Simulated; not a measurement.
# Cs2CoCl4, a composed functional: a self-consistent calculation at fixed positions

Program: an electronic-structure code (development build), plane waves with its own PAW datasets. The cell is a known structure type with other elements put in, at an estimated volume. It was generated, and needn't be a real material.

## Input

Lengths are in Å, energies in eV and positions fractional. Keys for the starting density, mixing and convergence are left out.

```yaml
crystal:
  lattice:
    - [7.28154206, 0.0, 0.0]
    - [0.0, 7.28154206, 0.0]
    - [0.0, 0.0, 4.24067077]
  atoms:
    - { symbol: Cs, position: [0.0, 0.5, 0.5] }
    - { symbol: Cs, position: [0.5, 0.0, 0.5] }
    - { symbol: Co, position: [0.0, 0.0, 0.0] }
    - { symbol: Cl, position: [0.23, 0.23, 0.0] }
    - { symbol: Cl, position: [0.77, 0.23, 0.0] }
    - { symbol: Cl, position: [0.77, 0.77, 0.0] }
    - { symbol: Cl, position: [0.23, 0.77, 0.0] }
kpoints:
  mp_grid: { grid: [3, 3, 4], shift: [0.0, 0.0, 0.5] }
magnetization:
  spin_polarized: false
scf:
  occupations: { method: fermi_dirac }
  lower_state_search: "off"
hamiltonian:
  pseudopotentials: { kind: paw }
  xc: { exchange: { slater: 0.83, b88: 0.17 }, correlation: pbe }
basis:
  ecutwfc: 420
```

## Result

- Free energy: -20170.1937 eV per cell, -2881.4562 eV per atom (its zero depends on the PAW datasets)
- Energy extrapolated to zero smearing: -20170.0557 eV per cell
- Valence electrons: 63
- k-points at the start of the run: 6
- Spin: not polarised

Electrons near each atom are the smooth valence density's integral over a sphere (radii in Å: Cs 1.40, Co 1.39, Cl 1.28). The spheres may overlap, only waves up to 11 Å⁻¹ are summed, and the values aren't ionic charges.

| Atom | Electrons |
|---|---|
| Cs 1 | 6.70 |
| Cs 2 | 6.70 |
| Co 3 | 16.27 |
| Cl 4 | 6.14 |
| Cl 5 | 6.14 |
| Cl 6 | 6.14 |
| Cl 7 | 6.14 |

Long-wave Fourier components of the smooth valence density, as the integral over the cell of the density times exp(-iG·r), in electrons:

| h k l | d, Å | Re | Im |
|---|---|---|---|
| 0 1 0 | 7.282 | 19.1 | 0.00 |
| 1 0 0 | 7.282 | 19.1 | 0.00 |
| 1 1 0 | 5.149 | 3.37 | 0.00 |
| 1 -1 0 | 5.149 | 3.37 | 0.00 |
| 0 0 1 | 4.241 | 24.2 | 0.00 |
| 0 1 1 | 3.664 | 15.8 | 0.00 |
| 0 1 -1 | 3.664 | 15.8 | 0.00 |
| 1 0 1 | 3.664 | 15.8 | 0.00 |
| 1 0 -1 | 3.664 | 15.8 | 0.00 |
| 0 2 0 | 3.641 | 4.84 | 0.00 |
| 2 0 0 | 3.641 | 4.84 | 0.00 |
| 1 1 1 | 3.273 | 20.2 | 0.00 |
| 1 1 -1 | 3.273 | 20.2 | 0.00 |
| 1 -1 1 | 3.273 | 20.2 | 0.00 |

This state isn't known to be the ground state. Spin polarisation was switched off, and a magnetic state may lie much lower.
